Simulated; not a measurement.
# B4Co4Tb2, PBE: a self-consistent calculation at fixed positions

Program: an electronic-structure code (development build), plane waves with its own PAW datasets. The cell is a slab in vacuum. It was generated, and needn't be a real material.

## Input

Lengths are in Å, energies in eV and positions fractional. Keys for the starting density, mixing and convergence are left out.

```yaml
crystal:
  lattice:
    - [3.665139, 0.0, 0.0]
    - [1.939791, 10.209627, 0.0]
    - [0.0, 0.0, 14.941213]
  atoms:
    - { symbol: B, position: [0.301782, 0.366645, 0.033847] }
    - { symbol: B, position: [0.148465, 0.670795, 0.154882] }
    - { symbol: B, position: [0.497481, 0.94186, 0.071245] }
    - { symbol: B, position: [0.334569, 0.254126, 0.186035] }
    - { symbol: Co, position: [0.200262, 0.572326, 0.0298] }
    - { symbol: Co, position: [0.034612, 0.896509, 0.139694] }
    - { symbol: Co, position: [0.667467, 0.728337, 0.089776] }
    - { symbol: Co, position: [0.490742, 0.047133, 0.196195] }
    - { symbol: Tb, position: [0.959329, 0.146851, 0.059511] }
    - { symbol: Tb, position: [0.779123, 0.462061, 0.171303] }
kpoints:
  mp_grid: { grid: [5, 2, 1], shift: [0.0, 0.0, 0.0] }
magnetization:
  spin_polarized: false
scf:
  occupations: { method: fermi_dirac }
  lower_state_search: "off"
hamiltonian:
  pseudopotentials: { kind: paw }
  xc: pbe
basis:
  ecutwfc: 420
```

## Result

- Free energy: -40996.4976 eV per cell, -4099.6498 eV per atom (its zero depends on the PAW datasets)
- Energy extrapolated to zero smearing: -40995.5220 eV per cell
- Valence electrons: 118
- k-points at the start of the run: 6
- Spin: not polarised

Electrons near each atom are the smooth valence density's integral over a sphere (radii in Å: B 1.15, Co 1.39, Tb 1.40). The spheres may overlap, only waves up to 11 Å⁻¹ are summed, and the values aren't ionic charges.

| Atom | Electrons |
|---|---|
| B 1 | 2.31 |
| B 2 | 2.61 |
| B 3 | 2.62 |
| B 4 | 2.37 |
| Co 5 | 16.49 |
| Co 6 | 16.68 |
| Co 7 | 16.70 |
| Co 8 | 16.50 |
| Tb 9 | 16.86 |
| Tb 10 | 16.84 |

Long-wave Fourier components of the smooth valence density, as its integral over the cell times exp(-iG·r), in electrons:

| h k l | d, Å | Re | Im |
|---|---|---|---|
| 0 0 1 | 14.941 | 81.2 | -70.8 |
| 0 1 0 | 10.210 | 4.61 | 8.85 |
| 0 1 1 | 8.430 | 2.40 | 0.31 |
| 0 1 -1 | 8.430 | -5.10 | 18.9 |
| 0 0 2 | 7.471 | 10.8 | -80.0 |
| 0 1 2 | 6.029 | -0.65 | -0.71 |
| 0 1 -2 | 6.029 | -22.5 | 15.1 |
| 0 2 0 | 5.105 | 18.6 | -15.5 |
| 0 0 3 | 4.980 | -25.9 | -38.4 |
| 0 2 1 | 4.831 | 5.09 | -32.7 |
| 0 2 -1 | 4.831 | 6.83 | 0.41 |
| 0 1 3 | 4.476 | 0.57 | -2.37 |
| 0 1 -3 | 4.476 | -29.5 | -3.49 |
| 0 2 2 | 4.215 | -17.5 | -27.5 |

This state isn't known to be the ground state.
